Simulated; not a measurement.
# Ta4Ni2S10, a composed functional: a self-consistent calculation at fixed positions

Program: an electronic-structure code (development build), plane waves with its own PAW datasets. The cell is a slab in vacuum. It was generated, and needn't be a real material.

## Input

Lengths are in Å, energies in eV and positions fractional. Keys for the starting density, mixing and convergence are left out.

```yaml
crystal:
  lattice:
    - [6.44674, 0.0, 0.0]
    - [-0.016565, -14.716944, 0.0]
    - [0.0, 0.0, 9.823417]
  atoms:
    - { symbol: Ta, position: [0.463605, 0.885729, 0.02471] }
    - { symbol: Ta, position: [0.381201, 0.377084, 0.171686] }
    - { symbol: Ta, position: [0.32559, 0.122809, 0.216924] }
    - { symbol: Ta, position: [0.470969, 0.609594, 0.007975] }
    - { symbol: Ni, position: [0.333613, 0.740299, 0.159996] }
    - { symbol: Ni, position: [0.489609, 0.235953, 0.032726] }
    - { symbol: S, position: [0.028219, 0.463652, 0.266857] }
    - { symbol: S, position: [0.548092, 0.964604, 0.264464] }
    - { symbol: S, position: [0.495057, 0.531665, 0.265468] }
    - { symbol: S, position: [0.012117, 0.036264, 0.263675] }
    - { symbol: S, position: [0.085777, 0.84382, 0.067049] }
    - { symbol: S, position: [0.733835, 0.361805, 0.122765] }
    - { symbol: S, position: [0.712228, 0.146862, 0.140961] }
    - { symbol: S, position: [0.095595, 0.647115, 0.101321] }
    - { symbol: S, position: [0.169656, 0.242744, 0.125743] }
    - { symbol: S, position: [0.656363, 0.74663, 0.10135] }
kpoints:
  mp_grid: { grid: [3, 2, 1], shift: [0.5, 0.0, 0.0] }
magnetization:
  spin_polarized: false
scf:
  occupations: { method: fermi_dirac }
  lower_state_search: "off"
hamiltonian:
  pseudopotentials: { kind: paw }
  xc: { exchange: { rpw86: 0.16, b88: 0.84 }, correlation: vwn5 }
basis:
  ecutwfc: 420
```

## Result

- Free energy: -61241.4721 eV per cell, -3827.5920 eV per atom (its zero depends on the PAW datasets)
- Energy extrapolated to zero smearing: -61241.1268 eV per cell
- Valence electrons: 148
- k-points at the start of the run: 4
- Spin: not polarised

Electrons near each atom are the smooth valence density's integral over a sphere (radii in Å: Ta 1.40, Ni 1.38, S 1.32). The spheres may overlap, only waves up to 11 Å⁻¹ are summed, and the values aren't ionic charges.

| Atom | Electrons |
|---|---|
| Ta 1 | 10.86 |
| Ta 2 | 11.02 |
| Ta 3 | 11.08 |
| Ta 4 | 10.84 |
| Ni 5 | 17.92 |
| Ni 6 | 17.67 |
| S 7 | 4.98 |
| S 8 | 5.10 |
| S 9 | 5.13 |
| S 10 | 5.15 |
| S 11 | 5.15 |
| S 12 | 5.23 |
| S 13 | 5.20 |
| S 14 | 5.22 |
| S 15 | 5.62 |
| S 16 | 5.43 |

Long-wave Fourier components of the smooth valence density, as the integral over the cell of the density times exp(-iG·r), in electrons:

| h k l | d, Å | Re | Im |
|---|---|---|---|
| 0 1 0 | 14.717 | -0.18 | -1.12 |
| 0 0 1 | 9.823 | 81.4 | -86.6 |
| 0 1 1 | 8.171 | -6.58 | 3.51 |
| 0 1 -1 | 8.171 | 3.27 | 4.73 |
| 0 2 0 | 7.359 | -26.4 | -5.41 |
| 1 0 0 | 6.447 | -52.0 | -32.7 |
| 1 -1 0 | 5.907 | -6.10 | -1.83 |
| 1 1 0 | 5.903 | 9.08 | 3.07 |
| 0 2 1 | 5.889 | -38.2 | 7.13 |
| 0 2 -1 | 5.889 | -30.8 | -8.93 |
| 1 0 1 | 5.390 | -62.7 | 4.77 |
| 1 0 -1 | 5.390 | -15.4 | -36.4 |
| 1 -1 1 | 5.063 | -5.76 | -1.97 |
| 1 -1 -1 | 5.063 | -7.93 | -7.72 |

This state isn't known to be the ground state. Spin polarisation was switched off, and a magnetic state may lie much lower.
